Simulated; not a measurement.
# Ta5As4, PBE: a self-consistent calculation at fixed positions

Program: an electronic-structure code (development build), plane waves with its own PAW datasets. The cell is a crystal's, with a point defect. It was generated, and needn't be a real material.

## Input

Lengths are in Å, energies in eV and positions fractional. Keys for the starting density, mixing and convergence are left out.

```yaml
crystal:
  lattice:
    - [0.02491, -0.004501, 3.422747]
    - [5.025925, -4.942063, 1.753384]
    - [4.996145, 4.937193, -1.682222]
  atoms:
    - { symbol: Ta, position: [0.990642, 0.004192, 0.994741] }
    - { symbol: As, position: [0.294951, 0.767099, 0.339434] }
    - { symbol: As, position: [0.047779, 0.662319, 0.770553] }
    - { symbol: As, position: [0.710054, 0.23882, 0.665774] }
    - { symbol: Ta, position: [0.933156, 0.339556, 0.237865] }
    - { symbol: Ta, position: [0.35887, 0.944582, 0.667958] }
    - { symbol: Ta, position: [0.318394, 0.327783, 0.929262] }
    - { symbol: Ta, position: [0.637559, 0.063816, 0.325264] }
    - { symbol: As, position: [0.678854, 0.67385, 0.064394] }
kpoints:
  mp_grid: { grid: [6, 3, 3], shift: [0.0, 0.5, 0.0] }
magnetization:
  spin_polarized: false
scf:
  occupations: { method: fermi_dirac }
  lower_state_search: "off"
hamiltonian:
  pseudopotentials: { kind: paw }
  xc: pbe
basis:
  ecutwfc: 420
```

## Result

- Free energy: -69085.7276 eV per cell, -7676.1920 eV per atom (its zero depends on the PAW datasets)
- Energy extrapolated to zero smearing: -69085.6523 eV per cell
- Valence electrons: 125
- k-points at the start of the run: 28
- Spin: not polarised

Electrons near each atom are the smooth valence density's integral over a sphere (radii in Å: Ta 1.40, As 1.40). The spheres may overlap, only waves up to 11 Å⁻¹ are summed, and the values aren't ionic charges.

| Atom | Electrons |
|---|---|
| Ta 1 | 11.31 |
| As 2 | 14.23 |
| As 3 | 14.25 |
| As 4 | 14.39 |
| Ta 5 | 11.39 |
| Ta 6 | 11.29 |
| Ta 7 | 11.40 |
| Ta 8 | 11.44 |
| As 9 | 14.16 |

Long-wave Fourier components of the smooth valence density, as its integral over the cell times exp(-iG·r), in electrons:

| h k l | d, Å | Re | Im |
|---|---|---|---|
| 0 1 0 | 7.037 | 9.99 | 3.38 |
| 0 0 1 | 7.030 | 11.8 | 2.18 |
| 0 1 1 | 5.011 | -6.60 | 1.38 |
| 0 1 -1 | 4.937 | -15.1 | 3.75 |
| 0 2 0 | 3.518 | -21.8 | -5.80 |
| 0 0 2 | 3.515 | -16.9 | 0.01 |
| 1 1 0 | 3.253 | 8.21 | 0.10 |
| 1 1 -1 | 3.236 | 6.04 | -0.42 |
| 1 0 0 | 3.231 | 1.36 | 3.19 |
| 1 0 -1 | 3.225 | 4.54 | -1.07 |
| 0 2 1 | 3.165 | 7.32 | -4.53 |
| 0 1 2 | 3.163 | -3.35 | 1.32 |
| 0 2 -1 | 3.128 | -1.45 | -3.38 |
| 0 1 -2 | 3.126 | 8.50 | -0.19 |

This state isn't known to be the ground state.
